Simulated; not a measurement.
# Cl8Pd2Ag4, PBE: a self-consistent calculation at fixed positions

Program: an electronic-structure code (development build), plane waves with its own PAW datasets. The cell is disordered. It was generated, and needn't be a real material.

## Input

Lengths are in Å, energies in eV and positions fractional. Keys for the starting density, mixing and convergence are left out.

```yaml
crystal:
  lattice:
    - [7.243098, 0.315909, 0.789549]
    - [0.563851, 6.119584, 1.966011]
    - [1.016225, -0.7205, 8.057997]
  atoms:
    - { symbol: Cl, position: [0.371034, 0.430202, 0.502365] }
    - { symbol: Cl, position: [0.941308, 0.208298, 0.592125] }
    - { symbol: Cl, position: [0.752807, 0.492604, 0.0693] }
    - { symbol: Cl, position: [0.995018, 0.478006, 0.28064] }
    - { symbol: Pd, position: [0.603452, 0.897905, 0.854964] }
    - { symbol: Pd, position: [0.191929, 0.192406, 0.901502] }
    - { symbol: Ag, position: [0.99458, 0.628172, 0.681451] }
    - { symbol: Ag, position: [0.330943, 0.956667, 0.571167] }
    - { symbol: Ag, position: [0.582916, 0.422138, 0.783806] }
    - { symbol: Ag, position: [0.048471, 0.964332, 0.301567] }
    - { symbol: Cl, position: [0.371078, 0.49698, 0.160655] }
    - { symbol: Cl, position: [0.709262, 0.721706, 0.44798] }
    - { symbol: Cl, position: [0.970966, 0.817586, 0.995375] }
    - { symbol: Cl, position: [0.685764, 0.075289, 0.153365] }
kpoints:
  mp_grid: { grid: [3, 3, 3], shift: [0.5, 0.0, 0.0] }
magnetization:
  spin_polarized: false
scf:
  occupations: { method: fermi_dirac }
  lower_state_search: "off"
hamiltonian:
  pseudopotentials: { kind: paw }
  xc: pbe
basis:
  ecutwfc: 420
```

## Result

- Free energy: -52937.7103 eV per cell, -3781.2650 eV per atom (its zero depends on the PAW datasets)
- Energy extrapolated to zero smearing: -52937.4840 eV per cell
- Valence electrons: 168
- k-points at the start of the run: 14
- Spin: not polarised

Electrons near each atom are the smooth valence density's integral over a sphere (radii in Å: Cl 1.28, Pd 1.40, Ag 1.40). The spheres may overlap, only waves up to 11 Å⁻¹ are summed, and the values aren't ionic charges.

| Atom | Electrons |
|---|---|
| Cl 1 | 6.04 |
| Cl 2 | 6.05 |
| Cl 3 | 6.00 |
| Cl 4 | 6.00 |
| Pd 5 | 16.79 |
| Pd 6 | 16.81 |
| Ag 7 | 17.71 |
| Ag 8 | 17.70 |
| Ag 9 | 17.71 |
| Ag 10 | 17.69 |
| Cl 11 | 5.98 |
| Cl 12 | 6.05 |
| Cl 13 | 6.04 |
| Cl 14 | 6.03 |

Long-wave Fourier components of the smooth valence density, as its integral over the cell times exp(-iG·r), in electrons:

| h k l | d, Å | Re | Im |
|---|---|---|---|
| 0 0 1 | 7.781 | -1.19 | 29.4 |
| 1 0 0 | 7.055 | 8.70 | -4.14 |
| 0 1 0 | 6.240 | 9.80 | 6.23 |
| 1 0 1 | 5.833 | -10.7 | -6.89 |
| 0 1 1 | 5.425 | -1.52 | -22.9 |
| 1 1 0 | 4.966 | -9.44 | -9.16 |
| 1 1 1 | 4.901 | 0.67 | -16.8 |
| 1 0 -1 | 4.777 | -6.42 | 33.5 |
| 0 1 -1 | 4.454 | -3.38 | -1.91 |
| 1 -1 0 | 4.428 | 17.4 | -23.8 |
| 0 0 2 | 3.891 | -14.4 | 6.95 |
| 1 -1 -1 | 3.878 | 3.75 | 20.7 |
| 1 -1 1 | 3.821 | 24.8 | 1.75 |
| 1 0 2 | 3.734 | -12.0 | -19.3 |

This state isn't known to be the ground state.
